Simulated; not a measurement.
# PtMnF6, r2SCAN +U: a self-consistent calculation at fixed positions

Program: an electronic-structure code (development build), plane waves with its own PAW datasets. The cell is a known structure type with other elements put in, at an estimated volume. It was generated, and needn't be a real material.

## Input

Lengths are in Å, energies in eV and positions fractional. Keys for the starting density, mixing and convergence are left out.

```yaml
crystal:
  lattice:
    - [3.3296048, 1.92235017, 2.08857599]
    - [-3.3296048, 1.92235017, 2.08857599]
    - [0.0, -3.84470034, 2.08857599]
  atoms:
    - { symbol: Pt, position: [0.5, 0.5, 0.5] }
    - { symbol: Mn, position: [0.0, 0.0, 0.0] }
    - { symbol: F, position: [0.276, 0.916, 0.276] }
    - { symbol: F, position: [0.276, 0.276, 0.916] }
    - { symbol: F, position: [0.916, 0.276, 0.276] }
    - { symbol: F, position: [0.724, 0.084, 0.724] }
    - { symbol: F, position: [0.084, 0.724, 0.724] }
    - { symbol: F, position: [0.724, 0.724, 0.084] }
kpoints:
  mp_grid: { grid: [4, 4, 4], shift: [0.5, 0.5, 0.5] }
magnetization:
  spin_polarized: true
scf:
  occupations: { method: fermi_dirac, width: 0.0695 }
hamiltonian:
  pseudopotentials: { kind: paw }
  xc: r2scan
  hubbard:
    projectors: all-electron-ortho-atomic
    sites: [{ species: Mn, l: d, u_eff: 5.02 }]
basis:
  ecutwfc: 500
```

## Result

- Free energy: -21291.3293 eV per cell, -2661.4162 eV per atom (its zero depends on the PAW datasets)
- Energy extrapolated to zero smearing: -21291.3290 eV per cell
- Valence electrons: 75
- k-points at the start of the run: 32 (the crystal's symmetry wasn't imposed)
- Spin: collinear
- Total spin moment of the cell: about 5.0 μB

Electrons near each atom are the smooth valence density's integral over a sphere (radii in Å: Pt 1.40, Mn 1.40, F 0.96). The spheres may overlap, only waves up to 11 Å⁻¹ are summed, and the values aren't ionic charges. The spin moments are the program's own, from other spheres that don't overlap.

| Atom | Electrons | Spin moment, μB |
|---|---|---|
| Pt 1 | 16.13 | 1.55 |
| Mn 2 | 18.87 | 2.39 |
| F 3 | 6.84 | 0.05 |
| F 4 | 6.83 | 0.06 |
| F 5 | 6.84 | 0.05 |
| F 6 | 6.84 | 0.05 |
| F 7 | 6.84 | 0.05 |
| F 8 | 6.83 | 0.06 |

Eigenvalues of the Hubbard occupation matrices (spin up; spin down):

- Mn 2 3d: 0.40 0.40 0.99 0.99 0.99; 0.12 0.14 0.14 0.29 0.30

Long-wave Fourier components of the smooth valence density, as its integral over the cell times exp(-iG·r), in electrons:

| h k l | d, Å | Re | Im |
|---|---|---|---|
| 0 0 1 | 4.243 | 5.09 | 0.00 |
| 0 1 0 | 4.243 | 5.09 | 0.00 |
| 1 0 0 | 4.243 | 5.09 | 0.00 |
| 0 1 -1 | 3.330 | 19.1 | 0.00 |
| 1 0 -1 | 3.330 | 19.1 | 0.00 |
| 1 -1 0 | 3.330 | 19.1 | 0.00 |
| 1 1 0 | 2.753 | 16.9 | 0.00 |
| 0 1 1 | 2.753 | 17.0 | 0.00 |
| 1 0 1 | 2.753 | 17.0 | 0.00 |
| 1 1 -1 | 2.619 | 10.6 | 0.00 |
| 1 -1 1 | 2.619 | 10.6 | 0.00 |
| 1 -1 -1 | 2.619 | 10.6 | 0.00 |
| 0 0 2 | 2.122 | 3.09 | 0.00 |
| 0 2 0 | 2.122 | 3.11 | 0.00 |

This state isn't known to be the ground state.
